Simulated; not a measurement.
# Ag2Cl, r2SCAN: a self-consistent calculation at fixed positions

Program: an electronic-structure code (development build), plane waves with its own PAW datasets. The cell is a crystal's, with a point defect. It was generated, and needn't be a real material.

## Input

Lengths are in Å, energies in eV and positions fractional. Keys for the starting density, mixing and convergence are left out.

```yaml
crystal:
  lattice:
    - [-2.79083, 5.387808, 2.733664]
    - [2.72705, -0.034925, 2.739733]
    - [2.716304, 2.668731, -0.024179]
  atoms:
    - { symbol: Ag, position: [0.267647, 0.699305, 0.541647] }
    - { symbol: Ag, position: [0.745818, 0.231917, 0.523831] }
    - { symbol: Cl, position: [0.502674, 0.511176, 0.010127] }
kpoints:
  mp_grid: { grid: [3, 5, 6], shift: [0.5, 0.5, 0.0] }
magnetization:
  spin_polarized: false
scf:
  occupations: { method: fermi_dirac }
  lower_state_search: "off"
hamiltonian:
  pseudopotentials: { kind: paw }
  xc: r2scan
basis:
  ecutwfc: 500
```

## Result

- Free energy: -16290.7276 eV per cell, -5430.2425 eV per atom (its zero depends on the PAW datasets)
- Energy extrapolated to zero smearing: -16290.7177 eV per cell
- Valence electrons: 45
- k-points at the start of the run: 46
- Spin: not polarised

Electrons near each atom are the smooth valence density's integral over a sphere (radii in Å: Ag 1.40, Cl 1.28). The spheres may overlap, only waves up to 11 Å⁻¹ are summed, and the values aren't ionic charges.

| Atom | Electrons |
|---|---|
| Ag 1 | 17.86 |
| Ag 2 | 17.83 |
| Cl 3 | 6.28 |

Long-wave Fourier components of the smooth valence density, as its integral over the cell times exp(-iG·r), in electrons:

| h k l | d, Å | Re | Im |
|---|---|---|---|
| 1 0 0 | 6.322 | -8.27 | 0.20 |
| 0 1 0 | 3.316 | -6.65 | -0.31 |
| 0 1 1 | 3.273 | -2.62 | 0.54 |
| 1 0 1 | 3.253 | -0.64 | -0.51 |
| 1 -1 0 | 3.166 | -21.3 | 6.82 |
| 2 0 0 | 3.161 | -22.1 | 2.07 |
| 0 0 1 | 3.149 | -21.9 | 5.10 |
| 1 1 1 | 3.112 | -22.3 | 0.28 |
| 1 1 0 | 2.750 | 26.4 | 3.85 |
| 1 -1 -1 | 2.737 | 26.5 | -0.89 |
| 2 0 1 | 2.690 | 24.8 | -6.85 |
| 1 0 -1 | 2.522 | -2.28 | -0.07 |
| 2 -1 0 | 2.511 | 2.44 | -1.65 |
| 2 1 1 | 2.475 | -0.47 | 0.27 |

This state isn't known to be the ground state.
